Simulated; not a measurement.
# Cr2AlB2, PBE: a self-consistent calculation at fixed positions

Program: an electronic-structure code (development build), plane waves with its own PAW datasets. The cell is a known structure type with other elements put in, at an estimated volume. It was generated, and needn't be a real material.

## Input

Lengths are in Å, energies in eV and positions fractional. Keys for the starting density, mixing and convergence are left out.

```yaml
crystal:
  lattice:
    - [2.913312, 0.0, 0.0]
    - [1.456656, -5.483761, 0.0]
    - [0.0, 0.0, -2.848099]
  atoms:
    - { symbol: Cr, position: [0.14596, 0.70808, 0.0], spin: 3, spin_axis: [-0.51786, -0.80691, -0.28409] }
    - { symbol: Cr, position: [0.85404, 0.29192, 0.0], spin: 3, spin_axis: [-0.39663, 0.1541, -0.90495] }
    - { symbol: Al, position: [0.5, 0.0, 0.5] }
    - { symbol: B, position: [0.7068, 0.5864, 0.5] }
    - { symbol: B, position: [0.2932, 0.4136, 0.5] }
kpoints:
  mp_grid: { grid: [6, 4, 6], shift: [0.5, 0.5, 0.5] }
magnetization:
  noncollinear: true
  spin_orbit: false
scf:
  occupations: { method: fermi_dirac, width: 0.0749 }
hamiltonian:
  pseudopotentials: { kind: paw }
  xc: pbe
basis:
  ecutwfc: 420
```

## Result

- Free energy: -7607.1104 eV per cell, -1521.4221 eV per atom (its zero depends on the PAW datasets)
- Energy extrapolated to zero smearing: -7607.0934 eV per cell
- Valence electrons: 37
- k-points at the start of the run: 36
- Spin: spinor wavefunctions, with every site's spin moment under 0.01 μB

Electrons near each atom are the smooth valence density's integral over a sphere (radii in Å: Cr 1.40, Al 1.40, B 1.15). The spheres may overlap, only waves up to 11 Å⁻¹ are summed, and the values aren't ionic charges.

| Atom | Electrons |
|---|---|
| Cr 1 | 14.33 |
| Cr 2 | 14.33 |
| Al 3 | 2.74 |
| B 4 | 3.62 |
| B 5 | 3.62 |

Long-wave Fourier components of the smooth valence density, as its integral over the cell times exp(-iG·r), in electrons:

| h k l | d, Å | Re | Im |
|---|---|---|---|
| 0 1 0 | 5.484 | -8.58 | 0.00 |
| 0 0 1 | 2.848 | 15.2 | 0.00 |
| 1 0 0 | 2.816 | 9.87 | 0.00 |
| 1 1 0 | 2.816 | 9.87 | 0.00 |
| 0 2 0 | 2.742 | -13.8 | 0.00 |
| 0 1 1 | 2.527 | -2.71 | 0.00 |
| 0 1 -1 | 2.527 | -2.71 | 0.00 |
| 1 2 0 | 2.278 | -12.7 | 0.00 |
| 1 -1 0 | 2.278 | -12.7 | 0.00 |
| 1 0 1 | 2.002 | 8.12 | 0.00 |
| 1 0 -1 | 2.002 | 8.12 | 0.00 |
| 1 1 1 | 2.002 | 8.12 | 0.00 |
| 1 1 -1 | 2.002 | 8.12 | 0.00 |
| 0 2 1 | 1.975 | -11.5 | 0.00 |

This state isn't known to be the ground state.
